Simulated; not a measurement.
# GeCsI3, RPBE: a self-consistent calculation at fixed positions

Program: an electronic-structure code (development build), plane waves with its own PAW datasets. The cell is a known structure type with other elements put in, at an estimated volume, with no exact symmetry. It was generated, and needn't be a real material.

## Input

Lengths are in Å, energies in eV and positions fractional. Keys for the starting density, mixing and convergence are left out.

```yaml
crystal:
  lattice:
    - [6.07138944, 0.11511617, 0.04424165]
    - [0.11511617, 6.24216305, -0.04984439]
    - [0.04424165, -0.04984439, 6.10502873]
  atoms:
    - { symbol: Ge, position: [0.057154, 0.979082, 0.012289] }
    - { symbol: Cs, position: [0.496334, 0.529847, 0.482506] }
    - { symbol: I, position: [0.505372, 0.017372, 0.003245] }
    - { symbol: I, position: [0.000689, 0.587798, 0.025996] }
    - { symbol: I, position: [0.100503, 0.977964, 0.482945] }
kpoints:
  mp_grid: { grid: [3, 3, 3], shift: [0.5, 0.0, 0.5] }
magnetization:
  spin_polarized: false
scf:
  occupations: { method: fermi_dirac }
  lower_state_search: "off"
hamiltonian:
  pseudopotentials: { kind: paw }
  xc: rpbe
basis:
  ecutwfc: 420
```

## Result

- Free energy: -32550.9388 eV per cell, -6510.1878 eV per atom (its zero depends on the PAW datasets)
- Energy extrapolated to zero smearing: -32550.9388 eV per cell
- Valence electrons: 74
- k-points at the start of the run: 14
- Spin: not polarised

Electrons near each atom are the smooth valence density's integral over a sphere (radii in Å: Ge 1.40, Cs 1.40, I 1.40). The spheres may overlap, only waves up to 11 Å⁻¹ are summed, and the values aren't ionic charges.

| Atom | Electrons |
|---|---|
| Ge 1 | 12.66 |
| Cs 2 | 6.70 |
| I 3 | 15.13 |
| I 4 | 15.20 |
| I 5 | 15.12 |

Long-wave Fourier components of the smooth valence density, as its integral over the cell times exp(-iG·r), in electrons:

| h k l | d, Å | Re | Im |
|---|---|---|---|
| 0 1 0 | 6.238 | 22.8 | 11.1 |
| 0 0 1 | 6.104 | 20.5 | -5.96 |
| 1 0 0 | 6.068 | 17.0 | -12.8 |
| 1 1 0 | 4.434 | 3.55 | -0.82 |
| 0 1 -1 | 4.399 | 3.78 | 4.19 |
| 1 0 1 | 4.336 | 3.75 | 1.00 |
| 0 1 1 | 4.327 | 6.75 | 3.86 |
| 1 0 -1 | 4.271 | 6.01 | 7.36 |
| 1 -1 0 | 4.270 | 0.18 | -20.9 |
| 1 1 -1 | 3.589 | -25.5 | 12.0 |
| 1 1 1 | 3.586 | -25.1 | 11.0 |
| 1 -1 1 | 3.535 | -26.2 | -4.67 |
| 1 -1 -1 | 3.463 | -21.5 | -4.24 |
| 0 2 0 | 3.119 | 37.4 | -7.54 |

This state isn't known to be the ground state.
